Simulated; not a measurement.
# LuPb3, r2SCAN0: a self-consistent calculation at fixed positions

Program: an electronic-structure code (development build), plane waves with its own PAW datasets. The cell is a known structure type with other elements put in, at an estimated volume. It was generated, and needn't be a real material.

## Input

Lengths are in Å, energies in eV and positions fractional. Keys for the starting density, mixing and convergence are left out.

```yaml
crystal:
  lattice:
    - [4.83351, 0.0, 0.0]
    - [0.0, 4.83351, 0.0]
    - [0.0, 0.0, 4.83351]
  atoms:
    - { symbol: Lu, position: [0.0, 0.0, 0.0] }
    - { symbol: Pb, position: [0.0, 0.5, 0.5] }
    - { symbol: Pb, position: [0.5, 0.0, 0.5] }
    - { symbol: Pb, position: [0.5, 0.5, 0.0] }
kpoints:
  mp_grid: { grid: [2, 2, 2], shift: [0, 0, 0] }
magnetization:
  spin_polarized: false
scf:
  occupations: { method: gaussian, width: 0.0256 }
hamiltonian:
  pseudopotentials: { kind: paw }
  xc: r2scan0
basis:
  ecutwfc: 500
```

## Result

The hybrid ran on the mesh above. Its free energy and density were then corrected to a 4×4×4 mesh, by adding the change that an r2SCAN run showed between the two meshes.

- Free energy: -50494.8708 eV per cell, -12623.7177 eV per atom (its zero depends on the PAW datasets)
- Valence electrons: 67
- k-points at the start of the run: 4
- Spin: not polarised

Electrons near each atom are the smooth valence density's integral over a sphere (radii in Å: Lu 1.40, Pb 1.40). The spheres may overlap, only waves up to 11 Å⁻¹ are summed, and the values aren't ionic charges.

| Atom | Electrons |
|---|---|
| Lu 1 | 22.67 |
| Pb 2 | 12.06 |
| Pb 3 | 12.06 |
| Pb 4 | 12.06 |

Long-wave Fourier components of the smooth valence density, as its integral over the cell times exp(-iG·r), in electrons:

| h k l | d, Å | Re | Im |
|---|---|---|---|
| 0 0 1 | 4.833 | 10.3 | 0.00 |
| 0 1 0 | 4.833 | 10.3 | 0.00 |
| 1 0 0 | 4.833 | 10.3 | 0.00 |
| 0 1 1 | 3.418 | 9.73 | 0.00 |
| 0 1 -1 | 3.418 | 9.73 | 0.00 |
| 1 0 1 | 3.418 | 9.73 | 0.00 |
| 1 0 -1 | 3.418 | 9.73 | 0.00 |
| 1 1 0 | 3.418 | 9.73 | 0.00 |
| 1 -1 0 | 3.418 | 9.73 | 0.00 |
| 1 1 1 | 2.791 | 37.1 | 0.00 |
| 1 1 -1 | 2.791 | 37.1 | 0.00 |
| 1 -1 1 | 2.791 | 37.1 | 0.00 |
| 1 -1 -1 | 2.791 | 37.1 | 0.00 |
| 0 0 2 | 2.417 | 32.1 | 0.00 |

This state isn't known to be the ground state.
